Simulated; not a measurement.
# Se4SnCdCu2, PBE: a self-consistent calculation at fixed positions

Program: an electronic-structure code (development build), plane waves with its own PAW datasets. The cell is strained, with displaced atoms. It was generated, and needn't be a real material.

## Input

Lengths are in Å, energies in eV and positions fractional. Keys for the starting density, mixing and convergence are left out.

```yaml
crystal:
  lattice:
    - [0.157095, 5.736239, -0.114701]
    - [5.686846, 0.157095, 0.155045]
    - [2.770427, 3.058777, -5.513669]
  atoms:
    - { symbol: Se, position: [0.416638, 0.411106, 0.713641] }
    - { symbol: Se, position: [0.631892, 0.121513, 0.265849] }
    - { symbol: Se, position: [0.860981, 0.861726, 0.734216] }
    - { symbol: Se, position: [0.108755, 0.585562, 0.275467] }
    - { symbol: Sn, position: [0.507748, 0.483191, 0.013112] }
    - { symbol: Cd, position: [0.974294, 0.98502, 0.026746] }
    - { symbol: Cu, position: [0.776283, 0.275585, 0.496099] }
    - { symbol: Cu, position: [0.25568, 0.78039, 0.493844] }
kpoints:
  mp_grid: { grid: [4, 4, 3], shift: [0.0, 0.5, 0.5] }
magnetization:
  spin_polarized: false
scf:
  occupations: { method: fermi_dirac }
  lower_state_search: "off"
hamiltonian:
  pseudopotentials: { kind: paw }
  xc: pbe
basis:
  ecutwfc: 420
```

## Result

- Free energy: -49406.0893 eV per cell, -6175.7612 eV per atom (its zero depends on the PAW datasets)
- Energy extrapolated to zero smearing: -49406.0881 eV per cell
- Valence electrons: 136
- k-points at the start of the run: 24
- Spin: not polarised

Electrons near each atom are the smooth valence density's integral over a sphere (radii in Å: Se 1.40, Sn 1.40, Cd 1.40, Cu 1.40). The spheres may overlap, only waves up to 11 Å⁻¹ are summed, and the values aren't ionic charges.

| Atom | Electrons |
|---|---|
| Se 1 | 15.21 |
| Se 2 | 15.43 |
| Se 3 | 15.27 |
| Se 4 | 15.42 |
| Sn 5 | 12.53 |
| Cd 6 | 18.96 |
| Cu 7 | 19.00 |
| Cu 8 | 18.66 |

Long-wave Fourier components of the smooth valence density, as its integral over the cell times exp(-iG·r), in electrons:

| h k l | d, Å | Re | Im |
|---|---|---|---|
| 0 0 1 | 5.524 | -14.3 | -5.06 |
| 1 0 1 | 5.174 | 2.34 | -1.72 |
| 0 1 0 | 5.167 | 1.73 | 1.10 |
| 1 0 0 | 4.998 | 6.22 | 8.11 |
| 0 1 1 | 4.935 | 2.43 | -1.79 |
| 1 1 1 | 4.149 | -5.24 | 9.81 |
| 1 -1 0 | 3.921 | -6.74 | -0.60 |
| 1 1 0 | 3.334 | 51.6 | 40.1 |
| 1 -1 1 | 3.305 | 54.8 | 45.1 |
| 1 1 2 | 3.301 | 54.1 | -53.7 |
| 0 1 -1 | 3.172 | 11.5 | 3.12 |
| 1 0 2 | 3.159 | 8.47 | -1.39 |
| 1 -1 -1 | 3.099 | 47.7 | -40.1 |
| 1 0 -1 | 3.039 | 5.65 | 8.38 |

This state isn't known to be the ground state.
